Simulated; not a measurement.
# CdAlF6, PBEsol: a self-consistent calculation at fixed positions

Program: an electronic-structure code (development build), plane waves with its own PAW datasets. The cell is a known structure type with other elements put in, then strained and with its atoms displaced. It was generated, and needn't be a real material.

## Input

Lengths are in Å, energies in eV and positions fractional. Keys for the starting density, mixing and convergence are left out.

```yaml
crystal:
  lattice:
    - [2.598809, 4.476899, -0.002987]
    - [-2.604727, 4.480315, -0.017204]
    - [0.01495, -2.996379, 4.759591]
  atoms:
    - { symbol: Cd, position: [0.498447, 0.502029, 0.498342] }
    - { symbol: Al, position: [0.003456, 0.988557, 0.999506] }
    - { symbol: F, position: [0.21915, 0.627051, 0.774505] }
    - { symbol: F, position: [0.9273, 0.22072, 0.775364] }
    - { symbol: F, position: [0.634434, 0.922678, 0.782878] }
    - { symbol: F, position: [0.7671, 0.372073, 0.214626] }
    - { symbol: F, position: [0.080653, 0.77865, 0.223479] }
    - { symbol: F, position: [0.360457, 0.071858, 0.219626] }
kpoints:
  mp_grid: { grid: [4, 4, 4], shift: [0.0, 0.5, 0.5] }
magnetization:
  spin_polarized: false
scf:
  occupations: { method: gaussian, width: 0.0165 }
  lower_state_search: "off"
hamiltonian:
  pseudopotentials: { kind: paw }
  xc: pbesol
basis:
  ecutwfc: 420
```

## Result

- Free energy: -13514.0987 eV per cell, -1689.2623 eV per atom (its zero depends on the PAW datasets)
- Energy extrapolated to zero smearing: -13514.0969 eV per cell
- Valence electrons: 65
- k-points at the start of the run: 32
- Spin: not polarised

Electrons near each atom are the smooth valence density's integral over a sphere (radii in Å: Cd 1.40, Al 1.40, F 0.96). The spheres may overlap, only waves up to 11 Å⁻¹ are summed, and the values aren't ionic charges.

| Atom | Electrons |
|---|---|
| Cd 1 | 18.49 |
| Al 2 | 3.99 |
| F 3 | 6.66 |
| F 4 | 6.63 |
| F 5 | 6.67 |
| F 6 | 6.64 |
| F 7 | 6.67 |
| F 8 | 6.67 |

Long-wave Fourier components of the smooth valence density, as its integral over the cell times exp(-iG·r), in electrons:

| h k l | d, Å | Re | Im |
|---|---|---|---|
| 0 0 1 | 4.753 | -8.22 | -0.10 |
| 1 0 0 | 4.292 | -10.1 | -0.52 |
| 0 1 0 | 4.284 | -10.1 | 0.47 |
| 1 1 -1 | 4.278 | -9.73 | 0.72 |
| 0 1 -1 | 3.818 | 19.0 | -0.29 |
| 1 0 -1 | 3.799 | 19.2 | -0.16 |
| 1 1 0 | 3.785 | 19.5 | -0.20 |
| 1 0 1 | 2.797 | 11.0 | 1.03 |
| 1 1 -2 | 2.795 | 11.9 | 0.54 |
| 0 1 1 | 2.785 | 11.9 | -0.29 |
| 1 -1 0 | 2.602 | -1.13 | -0.01 |
| 1 2 -1 | 2.591 | -1.85 | -0.28 |
| 2 1 -1 | 2.588 | -1.99 | -0.57 |
| 0 1 -2 | 2.417 | -13.5 | -0.35 |

This state isn't known to be the ground state.
